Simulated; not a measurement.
# DyV2O8K3, a composed functional +U: a self-consistent calculation at fixed positions

Program: an electronic-structure code (development build), plane waves with its own PAW datasets. The cell is strained, with displaced atoms. It was generated, and needn't be a real material.

## Input

Lengths are in Å, energies in eV and positions fractional. Keys for the starting density, mixing and convergence are left out.

```yaml
crystal:
  lattice:
    - [5.92332279, -0.01303365, 0.04585171]
    - [-2.97294887, 5.1633656, -0.02900719]
    - [0.05908372, -0.00904857, 7.73812544]
  atoms:
    - { symbol: Dy, position: [0.99845095, 0.99689149, 0.49649484] }
    - { symbol: V, position: [0.66738773, 0.3377185, 0.750183] }
    - { symbol: V, position: [0.33324205, 0.66181955, 0.2497129] }
    - { symbol: O, position: [0.66781017, 0.33450596, 0.95528616] }
    - { symbol: O, position: [0.33209994, 0.67149584, 0.04638213] }
    - { symbol: O, position: [0.35366163, 0.17805047, 0.67100827] }
    - { symbol: O, position: [0.82603489, 0.17450096, 0.68113385] }
    - { symbol: O, position: [0.83143049, 0.65561768, 0.67014555] }
    - { symbol: O, position: [0.16846147, 0.34382057, 0.31923484] }
    - { symbol: O, position: [0.17445063, 0.82409278, 0.31977176] }
    - { symbol: O, position: [0.65290764, 0.82540366, 0.32416162] }
    - { symbol: K, position: [0.66304664, 0.33677241, 0.29239027] }
    - { symbol: K, position: [0.32427974, 0.66172777, 0.70558787] }
    - { symbol: K, position: [0.00475075, 0.00396834, 0.99960228] }
kpoints:
  mp_grid: { grid: [4, 4, 3], shift: [0.0, 0.5, 0.5] }
magnetization:
  spin_polarized: false
scf:
  occupations: { method: fermi_dirac, width: 0.0114 }
hamiltonian:
  pseudopotentials: { kind: paw }
  xc: { exchange: r2scan, correlation: pbe }
  hubbard:
    projectors: all-electron-ortho-atomic
    sites:
      - { species: Dy, l: f, u_eff: 2.57 }
      - { species: V, l: d, u_eff: 1.67 }
      - { species: O, l: p, u_eff: 3.89 }
basis:
  ecutwfc: 500
```

## Result

- Free energy: -25621.7110 eV per cell, -1830.1222 eV per atom (its zero depends on the PAW datasets)
- Energy extrapolated to zero smearing: -25621.7032 eV per cell
- Valence electrons: 121
- k-points at the start of the run: 24
- Spin: not polarised

Electrons near each atom are the smooth valence density's integral over a sphere (radii in Å: Dy 1.40, V 1.40, O 0.95, K 1.40). The spheres may overlap, only waves up to 11 Å⁻¹ are summed, and the values aren't ionic charges.

| Atom | Electrons |
|---|---|
| Dy 1 | 17.80 |
| V 2 | 14.96 |
| V 3 | 15.07 |
| O 4 | 5.86 |
| O 5 | 5.88 |
| O 6 | 5.82 |
| O 7 | 5.82 |
| O 8 | 5.82 |
| O 9 | 5.83 |
| O 10 | 5.83 |
| O 11 | 5.83 |
| K 12 | 7.84 |
| K 13 | 7.84 |
| K 14 | 7.79 |

Eigenvalues of the Hubbard occupation matrices (for one spin):

- Dy 1 4f: 0.02 0.03 0.50 0.99 0.99 1.00 1.00
- V 2 3d: 0.26 0.26 0.33 0.34 0.37
- V 3 3d: 0.26 0.27 0.33 0.33 0.37
- O 4 2p: 0.78 0.84 0.84
- O 5 2p: 0.78 0.83 0.84
- O 6 2p: 0.80 0.86 0.88
- O 7 2p: 0.79 0.86 0.88
- O 8 2p: 0.80 0.86 0.88
- O 9 2p: 0.80 0.86 0.88
- O 10 2p: 0.79 0.86 0.88
- O 11 2p: 0.80 0.86 0.88

Long-wave Fourier components of the smooth valence density, as its integral over the cell times exp(-iG·r), in electrons:

| h k l | d, Å | Re | Im |
|---|---|---|---|
| 0 0 1 | 7.737 | -18.9 | -0.71 |
| 0 1 0 | 5.157 | 3.30 | 0.15 |
| 1 -1 0 | 5.146 | 4.25 | -0.54 |
| 1 0 0 | 5.127 | 4.54 | -0.15 |
| 1 -1 1 | 4.314 | 3.96 | -0.38 |
| 1 0 1 | 4.298 | -31.9 | -0.39 |
| 0 1 -1 | 4.296 | -31.7 | -0.22 |
| 0 1 1 | 4.287 | 4.48 | -0.94 |
| 1 -1 -1 | 4.256 | -32.4 | 1.29 |
| 1 0 -1 | 4.250 | 4.45 | -0.41 |
| 0 0 2 | 3.869 | -18.7 | -0.13 |
| 1 -1 2 | 3.114 | 26.1 | -0.06 |
| 1 0 2 | 3.106 | 21.8 | 0.82 |
| 0 1 -2 | 3.098 | 23.3 | -0.35 |

This state isn't known to be the ground state.
